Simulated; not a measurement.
# CuSc, a composed functional: a self-consistent calculation at fixed positions

Program: an electronic-structure code (development build), plane waves with its own PAW datasets. The system is an isolated atom, molecule or cluster in a periodic box.

## Input

Lengths are in Å, energies in eV and positions fractional. Keys for the starting density, mixing and convergence are left out.

```yaml
crystal:
  lattice:
    - [13.588607, 0.0, 0.0]
    - [0.0, 9.703216, 0.0]
    - [0.0, 0.0, 12.802019]
  atoms:
    - { symbol: Cu, position: [0.999306, 0.15589, 0.67941] }
    - { symbol: Sc, position: [0.853672, 0.181927, 0.452736] }
kpoints:
  mp_grid: { grid: [1, 1, 1], shift: [0.0, 0.0, 0.0] }
magnetization:
  spin_polarized: false
scf:
  occupations: { method: fermi_dirac, width: 0.0557 }
  lower_state_search: "off"
hamiltonian:
  pseudopotentials: { kind: paw }
  xc: { exchange: r2scan, correlation: pbesol }
basis:
  ecutwfc: 500
```

## Result

- Free energy: -8772.0094 eV per cell, -4386.0047 eV per atom (its zero depends on the PAW datasets)
- Energy extrapolated to zero smearing: -8771.9871 eV per cell
- Valence electrons: 30
- k-points at the start of the run: 1
- Spin: not polarised

Electrons near each atom are the smooth valence density's integral over a sphere (radii in Å: Cu 1.40, Sc 1.40). The spheres may overlap, only waves up to 11 Å⁻¹ are summed, and the values aren't ionic charges.

| Atom | Electrons |
|---|---|
| Cu 1 | 17.98 |
| Sc 2 | 9.10 |

Long-wave Fourier components of the smooth valence density, as its integral over the cell times exp(-iG·r), in electrons:

| h k l | d, Å | Re | Im |
|---|---|---|---|
| 1 0 0 | 13.589 | 25.2 | 8.38 |
| 0 0 1 | 12.802 | -18.1 | 14.0 |
| 0 1 0 | 9.703 | 14.5 | -24.5 |
| 1 0 1 | 9.318 | -11.7 | 7.30 |
| 1 0 -1 | 9.318 | -15.9 | -22.6 |
| 1 1 0 | 7.897 | 19.6 | -17.3 |
| 1 -1 0 | 7.897 | 5.57 | 23.8 |
| 0 1 1 | 7.733 | 2.94 | 22.9 |
| 0 1 -1 | 7.733 | -19.4 | 6.91 |
| 2 0 0 | 6.794 | 15.6 | 9.25 |
| 1 1 1 | 6.721 | -0.26 | 15.0 |
| 1 1 -1 | 6.721 | -25.8 | 1.88 |
| 1 -1 1 | 6.721 | -11.3 | -4.18 |
| 1 -1 -1 | 6.721 | 11.0 | -24.5 |

This state isn't known to be the ground state.
